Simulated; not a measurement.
# Mo4S8Al, r2SCAN: a self-consistent calculation at fixed positions

Program: an electronic-structure code (development build), plane waves with its own PAW datasets. The cell is strained, with displaced atoms. It was generated, and needn't be a real material.

## Input

Lengths are in Å, energies in eV and positions fractional. Keys for the starting density, mixing and convergence are left out.

```yaml
crystal:
  lattice:
    - [7.022391, 0.048626, -0.004557]
    - [3.513688, 5.867026, 0.236604]
    - [3.481663, 2.182348, 5.568142]
  atoms:
    - { symbol: Mo, position: [0.452823, 0.335508, 0.41857] }
    - { symbol: S, position: [0.634464, 0.637605, 0.665861] }
    - { symbol: S, position: [0.599711, 0.639275, 0.137156] }
    - { symbol: S, position: [0.131882, 0.592381, 0.608298] }
    - { symbol: S, position: [0.661723, 0.054488, 0.634265] }
    - { symbol: Al, position: [0.048504, 0.967851, 0.931264] }
    - { symbol: S, position: [0.10268, 0.181085, 0.568377] }
    - { symbol: S, position: [0.676213, 0.144014, 0.082731] }
    - { symbol: S, position: [0.173024, 0.593068, 0.133023] }
    - { symbol: S, position: [0.129301, 0.124526, 0.134569] }
    - { symbol: Mo, position: [0.404035, 0.371782, 0.857723] }
    - { symbol: Mo, position: [0.841016, 0.410141, 0.421117] }
    - { symbol: Mo, position: [0.420273, 0.807436, 0.393006] }
kpoints:
  mp_grid: { grid: [3, 4, 4], shift: [0.0, 0.5, 0.5] }
magnetization:
  spin_polarized: false
scf:
  occupations: { method: cold, width: 0.0219 }
  lower_state_search: "off"
hamiltonian:
  pseudopotentials: { kind: paw }
  xc: r2scan
basis:
  ecutwfc: 500
```

## Result

- Free energy: -27662.4670 eV per cell, -2127.8821 eV per atom (its zero depends on the PAW datasets)
- Energy extrapolated to zero smearing: -27662.4664 eV per cell
- Valence electrons: 107
- k-points at the start of the run: 24
- Spin: not polarised

Electrons near each atom are the smooth valence density's integral over a sphere (radii in Å: Mo 1.40, S 1.32, Al 1.40). The spheres may overlap, only waves up to 11 Å⁻¹ are summed, and the values aren't ionic charges.

| Atom | Electrons |
|---|---|
| Mo 1 | 13.23 |
| S 2 | 5.55 |
| S 3 | 5.83 |
| S 4 | 5.48 |
| S 5 | 5.69 |
| Al 6 | 2.95 |
| S 7 | 6.13 |
| S 8 | 5.57 |
| S 9 | 5.66 |
| S 10 | 5.39 |
| Mo 11 | 12.72 |
| Mo 12 | 13.15 |
| Mo 13 | 12.88 |

Long-wave Fourier components of the smooth valence density, as the integral over the cell of the density times exp(-iG·r), in electrons:

| h k l | d, Å | Re | Im |
|---|---|---|---|
| 1 1 1 | 5.732 | -14.1 | 13.0 |
| 1 0 0 | 5.717 | -21.9 | -5.64 |
| 0 0 1 | 5.478 | -20.2 | -8.88 |
| 0 1 0 | 5.362 | -18.9 | -13.5 |
| 0 1 1 | 4.942 | 10.5 | 0.04 |
| 1 1 0 | 4.784 | 6.74 | -1.00 |
| 1 0 1 | 4.739 | 4.64 | -3.53 |
| 2 1 1 | 3.511 | 4.71 | 6.37 |
| 1 0 -1 | 3.464 | 2.19 | -4.04 |
| 1 1 2 | 3.454 | 2.38 | 2.90 |
| 1 2 1 | 3.412 | 1.07 | -6.44 |
| 1 -1 0 | 3.389 | 1.90 | 1.30 |
| 0 1 -1 | 3.240 | 1.49 | 0.84 |
| 1 2 2 | 2.986 | 6.17 | 14.0 |

This state isn't known to be the ground state.
